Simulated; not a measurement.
# Hg5Tm5, a composed functional: a self-consistent calculation at fixed positions

Program: an electronic-structure code (development build), plane waves with its own PAW datasets. The cell is a slab in vacuum. It was generated, and needn't be a real material.

## Input

Lengths are in Å, energies in eV and positions fractional. Keys for the starting density, mixing and convergence are left out.

```yaml
crystal:
  lattice:
    - [3.720801, 0.0, 0.0]
    - [-0.083709, 5.224112, 0.0]
    - [0.0, 0.0, 25.112977]
  atoms:
    - { symbol: Hg, position: [0.973544, 0.232091, 0.052563] }
    - { symbol: Hg, position: [0.989826, 0.764206, 0.156186] }
    - { symbol: Hg, position: [0.960624, 0.247981, 0.260444] }
    - { symbol: Hg, position: [0.959361, 0.733914, 0.369209] }
    - { symbol: Hg, position: [0.998549, 0.25419, 0.478213] }
    - { symbol: Tm, position: [0.474017, 0.747435, 0.050522] }
    - { symbol: Tm, position: [0.502776, 0.248729, 0.160241] }
    - { symbol: Tm, position: [0.489655, 0.747964, 0.261639] }
    - { symbol: Tm, position: [0.488612, 0.252838, 0.36844] }
    - { symbol: Tm, position: [0.527189, 0.758588, 0.47454] }
kpoints:
  mp_grid: { grid: [5, 4, 1], shift: [0.0, 0.5, 0.0] }
magnetization:
  spin_polarized: false
scf:
  occupations: { method: fermi_dirac }
  lower_state_search: "off"
hamiltonian:
  pseudopotentials: { kind: paw }
  xc: { exchange: { pbe: 0.81, rpw86: 0.19 }, correlation: lda }
basis:
  ecutwfc: 420
```

## Result

- Free energy: -134645.9875 eV per cell, -13464.5988 eV per atom (its zero depends on the PAW datasets)
- Energy extrapolated to zero smearing: -134645.0767 eV per cell
- Valence electrons: 215
- k-points at the start of the run: 10
- Spin: not polarised

Electrons near each atom are the smooth valence density's integral over a sphere (radii in Å: Hg 1.40, Tm 1.40). The spheres may overlap, only waves up to 11 Å⁻¹ are summed, and the values aren't ionic charges.

| Atom | Electrons |
|---|---|
| Hg 1 | 18.65 |
| Hg 2 | 18.72 |
| Hg 3 | 18.73 |
| Hg 4 | 18.73 |
| Hg 5 | 18.64 |
| Tm 6 | 20.87 |
| Tm 7 | 20.93 |
| Tm 8 | 20.92 |
| Tm 9 | 20.91 |
| Tm 10 | 20.88 |

Long-wave Fourier components of the smooth valence density, as the integral over the cell of the density times exp(-iG·r), in electrons:

| h k l | d, Å | Re | Im |
|---|---|---|---|
| 0 0 1 | 25.113 | -10.4 | -130 |
| 0 0 2 | 12.556 | 11.6 | -3.59 |
| 0 0 3 | 8.371 | -13.3 | -42.5 |
| 0 0 4 | 6.278 | 15.5 | -3.33 |
| 0 1 0 | 5.224 | 1.78 | 2.55 |
| 0 1 1 | 5.115 | 2.78 | 0.06 |
| 0 1 -1 | 5.115 | 3.65 | 0.98 |
| 0 0 5 | 5.023 | -11.0 | -29.9 |
| 0 1 2 | 4.823 | 1.06 | 0.24 |
| 0 1 -2 | 4.823 | 1.64 | 8.75 |
| 0 1 3 | 4.432 | -1.70 | 1.06 |
| 0 1 -3 | 4.432 | -3.87 | 2.41 |
| 0 0 6 | 4.186 | 17.9 | -14.0 |
| 0 1 4 | 4.016 | 5.11 | 9.67 |

This state isn't known to be the ground state. Spin polarisation was switched off, and a magnetic state may lie much lower.
